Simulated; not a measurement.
# Si2As2Ta2, a composed functional: a self-consistent calculation at fixed positions

Program: an electronic-structure code (development build), plane waves with its own PAW datasets. The cell is strained, with displaced atoms. It was generated, and needn't be a real material.

## Input

Lengths are in Å, energies in eV and positions fractional. Keys for the starting density, mixing and convergence are left out.

```yaml
crystal:
  lattice:
    - [3.628402, -0.006842, 0.021773]
    - [-0.006842, 3.541936, 0.009689]
    - [0.048892, 0.021757, 7.945444]
  atoms:
    - { symbol: Si, position: [0.999737, 0.002966, 0.022964] }
    - { symbol: Si, position: [0.510996, 0.515586, 0.976792] }
    - { symbol: As, position: [0.488138, 0.959632, 0.630877] }
    - { symbol: As, position: [0.016021, 0.564814, 0.368184] }
    - { symbol: Ta, position: [0.497635, 0.996658, 0.232708] }
    - { symbol: Ta, position: [0.975628, 0.449179, 0.723674] }
kpoints:
  mp_grid: { grid: [3, 3, 1], shift: [0, 0, 0] }
magnetization:
  spin_polarized: false
scf:
  occupations: { method: fermi_dirac }
hamiltonian:
  pseudopotentials: { kind: paw }
  xc: { preset: r2scan0, exx: 0.086 }
basis:
  ecutwfc: 500
```

## Result

The hybrid ran on the mesh above. Its free energy and density were then corrected to a 5×5×3 mesh, by adding the change that an r2SCAN run showed between the two meshes.

- Free energy: -30894.1899 eV per cell, -5149.0317 eV per atom (its zero depends on the PAW datasets)
- Valence electrons: 64
- k-points at the start of the run: 5
- Spin: not polarised

Electrons near each atom are the smooth valence density's integral over a sphere (radii in Å: Si 1.40, As 1.40, Ta 1.40). The spheres may overlap, only waves up to 11 Å⁻¹ are summed, and the values aren't ionic charges.

| Atom | Electrons |
|---|---|
| Si 1 | 3.75 |
| Si 2 | 3.65 |
| As 3 | 14.32 |
| As 4 | 14.24 |
| Ta 5 | 11.37 |
| Ta 6 | 11.20 |

Long-wave Fourier components of the smooth valence density, as its integral over the cell times exp(-iG·r), in electrons:

| h k l | d, Å | Re | Im |
|---|---|---|---|
| 0 0 1 | 7.945 | -13.1 | -0.17 |
| 0 0 2 | 3.973 | -14.6 | -4.67 |
| 1 0 0 | 3.628 | -0.14 | -0.73 |
| 0 1 0 | 3.542 | 0.98 | 5.03 |
| 1 0 1 | 3.316 | -3.40 | -0.49 |
| 1 0 -1 | 3.285 | -0.47 | 2.91 |
| 0 1 1 | 3.242 | 5.07 | -3.71 |
| 0 1 -1 | 3.228 | -2.00 | -4.65 |
| 1 0 2 | 2.695 | 0.59 | 17.1 |
| 1 0 -2 | 2.663 | -0.36 | -18.0 |
| 0 1 2 | 2.651 | -2.25 | -16.3 |
| 0 0 3 | 2.648 | 16.4 | 0.45 |
| 0 1 -2 | 2.636 | 1.50 | 18.3 |
| 1 -1 0 | 2.539 | -26.5 | -0.17 |

This state isn't known to be the ground state.
